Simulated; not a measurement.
# H6Se4V2, RPBE: a self-consistent calculation at fixed positions

Program: an electronic-structure code (development build), plane waves with its own PAW datasets. The cell is a known structure type with other elements put in, then strained and with its atoms displaced. It was generated, and needn't be a real material.

## Input

Lengths are in Å, energies in eV and positions fractional. Keys for the starting density, mixing and convergence are left out.

```yaml
crystal:
  lattice:
    - [-0.010485, 3.654142, -0.00438]
    - [6.895261, -1.846882, 0.024356]
    - [2.948891, -0.000498, -6.687862]
  atoms:
    - { symbol: H, position: [0.051365, 0.076715, 0.599137] }
    - { symbol: H, position: [0.920208, 0.89091, 0.404361] }
    - { symbol: Se, position: [0.522715, 0.014902, 0.808098] }
    - { symbol: Se, position: [0.452315, 0.964914, 0.20855] }
    - { symbol: H, position: [0.564046, 0.167955, 0.361963] }
    - { symbol: H, position: [0.395498, 0.791145, 0.631709] }
    - { symbol: H, position: [0.682751, 0.410388, 0.530741] }
    - { symbol: H, position: [0.335095, 0.626009, 0.453592] }
    - { symbol: Se, position: [0.188484, 0.445133, 0.285127] }
    - { symbol: Se, position: [0.777521, 0.629053, 0.649912] }
    - { symbol: V, position: [0.153507, 0.268963, 0.939379] }
    - { symbol: V, position: [0.863963, 0.702635, 0.062066] }
kpoints:
  mp_grid: { grid: [5, 3, 3], shift: [0.5, 0.5, 0.0] }
magnetization:
  spin_polarized: false
scf:
  occupations: { method: fermi_dirac }
  lower_state_search: "off"
hamiltonian:
  pseudopotentials: { kind: paw }
  xc: rpbe
basis:
  ecutwfc: 420
```

## Result

- Free energy: -27819.0581 eV per cell, -2318.2548 eV per atom (its zero depends on the PAW datasets)
- Energy extrapolated to zero smearing: -27818.8299 eV per cell
- Valence electrons: 96
- k-points at the start of the run: 23
- Spin: not polarised

Electrons near each atom are the smooth valence density's integral over a sphere (radii in Å: H 0.66, Se 1.40, V 1.40). The spheres may overlap, only waves up to 11 Å⁻¹ are summed, and the values aren't ionic charges.

| Atom | Electrons |
|---|---|
| H 1 | 0.48 |
| H 2 | 0.52 |
| Se 3 | 14.83 |
| Se 4 | 14.84 |
| H 5 | 0.48 |
| H 6 | 0.51 |
| H 7 | 0.49 |
| H 8 | 0.53 |
| Se 9 | 14.89 |
| Se 10 | 14.81 |
| V 11 | 11.53 |
| V 12 | 11.72 |

Long-wave Fourier components of the smooth valence density, as its integral over the cell times exp(-iG·r), in electrons:

| h k l | d, Å | Re | Im |
|---|---|---|---|
| 0 0 1 | 6.697 | 14.2 | -3.17 |
| 0 1 0 | 6.313 | 1.03 | 7.32 |
| 0 1 1 | 5.930 | 11.8 | 0.31 |
| 0 1 -1 | 3.883 | 12.2 | -9.75 |
| 0 1 2 | 3.618 | 15.2 | 5.74 |
| 1 -1 0 | 3.516 | -5.51 | 0.23 |
| 1 0 0 | 3.504 | -5.97 | -1.80 |
| 0 2 1 | 3.435 | 10.6 | -6.06 |
| 0 0 2 | 3.349 | -18.4 | -4.15 |
| 1 -1 -1 | 3.263 | -12.4 | -5.70 |
| 1 0 1 | 3.260 | -17.1 | -8.02 |
| 0 2 0 | 3.157 | 13.7 | -4.51 |
| 1 -1 1 | 2.982 | 10.4 | 7.95 |
| 1 0 -1 | 2.970 | 18.7 | -2.16 |

This state isn't known to be the ground state.
